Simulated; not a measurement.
# CH4, r2SCAN: a self-consistent calculation at fixed positions

Program: an electronic-structure code (development build), plane waves with its own PAW datasets. The system is an isolated atom, molecule or cluster in a periodic box.

## Input

Lengths are in Å, energies in eV and positions fractional. Keys for the starting density, mixing and convergence are left out.

```yaml
crystal:
  lattice:
    - [11.689272, 0.0, 0.0]
    - [0.0, 11.607617, 0.0]
    - [0.0, 0.0, 11.538681]
  atoms:
    - { symbol: C, position: [0.497682369, 0.511267794, 0.487577505] }
    - { symbol: H, position: [0.481044193, 0.43193561, 0.459451538] }
    - { symbol: H, position: [0.514339355, 0.52448738, 0.565483839] }
    - { symbol: H, position: [0.428918361, 0.56806439, 0.472829789] }
    - { symbol: H, position: [0.571081639, 0.545129616, 0.434516161] }
kpoints:
  mp_grid: { grid: [1, 1, 1], shift: [0.0, 0.0, 0.0] }
magnetization:
  spin_polarized: false
scf:
  occupations: { method: methfessel_paxton, width: 0.0538 }
  lower_state_search: "off"
hamiltonian:
  pseudopotentials: { kind: paw }
  xc: r2scan
basis:
  ecutwfc: 500
```

## Result

- Free energy: -315.8532 eV per cell, -63.1706 eV per atom (its zero depends on the PAW datasets)
- Energy extrapolated to zero smearing: -315.8532 eV per cell
- Valence electrons: 8
- k-points at the start of the run: 1
- Spin: not polarised

Electrons near each atom are the smooth valence density's integral over a sphere (radii in Å: C 1.06, H 0.66). The spheres may overlap, only waves up to 11 Å⁻¹ are summed, and the values aren't ionic charges.

| Atom | Electrons |
|---|---|
| C 1 | 4.90 |
| H 2 | 1.00 |
| H 3 | 1.11 |
| H 4 | 0.92 |
| H 5 | 0.83 |

Long-wave Fourier components of the smooth valence density, as its integral over the cell times exp(-iG·r), in electrons:

| h k l | d, Å | Re | Im |
|---|---|---|---|
| 1 0 0 | 11.689 | -7.56 | -0.08 |
| 0 1 0 | 11.608 | -7.53 | 0.69 |
| 0 0 1 | 11.539 | -7.53 | -0.71 |
| 1 1 0 | 8.236 | 7.12 | -0.56 |
| 1 -1 0 | 8.236 | 7.12 | 0.67 |
| 1 0 1 | 8.212 | 7.15 | 0.75 |
| 1 0 -1 | 8.212 | 7.10 | -0.54 |
| 0 1 1 | 8.183 | 7.14 | 0.01 |
| 0 1 -1 | 8.183 | 7.04 | -1.29 |
| 1 1 1 | 6.704 | -6.78 | -0.07 |
| 1 1 -1 | 6.704 | -6.66 | 1.05 |
| 1 -1 1 | 6.704 | -6.69 | -1.25 |
| 1 -1 -1 | 6.704 | -6.71 | -0.05 |
| 2 0 0 | 5.845 | 6.38 | 0.15 |

This state isn't known to be the ground state.
